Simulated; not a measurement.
# Sb4As2S4, HSE06: a self-consistent calculation at fixed positions

Program: an electronic-structure code (development build), plane waves with its own PAW datasets. The cell is strained, with displaced atoms. It was generated, and needn't be a real material.

## Input

Lengths are in Å, energies in eV and positions fractional. Keys for the starting density, mixing and convergence are left out.

```yaml
crystal:
  lattice:
    - [-0.04124, 3.902454, -0.055911]
    - [5.361087, -2.007217, 0.012619]
    - [-0.035244, 2.111255, -11.164846]
  atoms:
    - { symbol: Sb, position: [0.006722, 0.769422, 0.829224] }
    - { symbol: Sb, position: [0.056059, 0.246677, 0.170929] }
    - { symbol: Sb, position: [0.849172, 0.222782, 0.61028] }
    - { symbol: Sb, position: [0.158038, 0.752196, 0.384478] }
    - { symbol: As, position: [0.43236, 0.767961, 0.002596] }
    - { symbol: As, position: [0.588215, 0.251505, 0.021793] }
    - { symbol: S, position: [0.167118, 0.194433, 0.760928] }
    - { symbol: S, position: [0.766086, 0.832228, 0.218922] }
    - { symbol: S, position: [0.617036, 0.739884, 0.580596] }
    - { symbol: S, position: [0.397004, 0.206481, 0.418062] }
kpoints:
  mp_grid: { grid: [3, 2, 1], shift: [0, 0, 0] }
magnetization:
  spin_polarized: false
scf:
  occupations: { method: fermi_dirac, width: 0.0665 }
hamiltonian:
  pseudopotentials: { kind: paw }
  xc: hse06
basis:
  ecutwfc: 420
```

## Result

The hybrid ran on the mesh above. Its free energy and density were then corrected to a 5×4×2 mesh, by adding the change that a PBE run showed between the two meshes.

- Free energy: -39279.3923 eV per cell, -3927.9392 eV per atom (its zero depends on the PAW datasets)
- Valence electrons: 114
- k-points at the start of the run: 4
- Spin: not polarised

Electrons near each atom are the smooth valence density's integral over a sphere (radii in Å: Sb 1.40, As 1.40, S 1.32). The spheres may overlap, only waves up to 11 Å⁻¹ are summed, and the values aren't ionic charges.

| Atom | Electrons |
|---|---|
| Sb 1 | 13.03 |
| Sb 2 | 13.29 |
| Sb 3 | 12.95 |
| Sb 4 | 12.87 |
| As 5 | 13.90 |
| As 6 | 14.10 |
| S 7 | 5.46 |
| S 8 | 5.45 |
| S 9 | 5.23 |
| S 10 | 5.30 |

Long-wave Fourier components of the smooth valence density, as its integral over the cell times exp(-iG·r), in electrons:

| h k l | d, Å | Re | Im |
|---|---|---|---|
| 0 0 1 | 11.133 | 12.4 | -2.52 |
| 0 0 2 | 5.567 | 11.8 | -4.93 |
| 0 1 0 | 5.340 | 10.0 | -0.18 |
| 0 1 1 | 4.818 | -3.36 | 1.29 |
| 0 1 -1 | 4.811 | 3.67 | -0.41 |
| 0 1 2 | 3.857 | -34.5 | 0.15 |
| 0 1 -2 | 3.850 | 31.3 | 0.52 |
| 0 0 3 | 3.711 | 9.03 | -4.95 |
| 1 -1 1 | 3.655 | 5.79 | -0.23 |
| 1 -1 0 | 3.624 | -12.4 | 2.09 |
| 1 0 1 | 3.607 | -22.7 | 3.14 |
| 1 0 0 | 3.576 | 8.13 | -2.18 |
| 1 -1 2 | 3.339 | 10.6 | -4.22 |
| 1 0 2 | 3.304 | -11.9 | 6.32 |

This state isn't known to be the ground state.
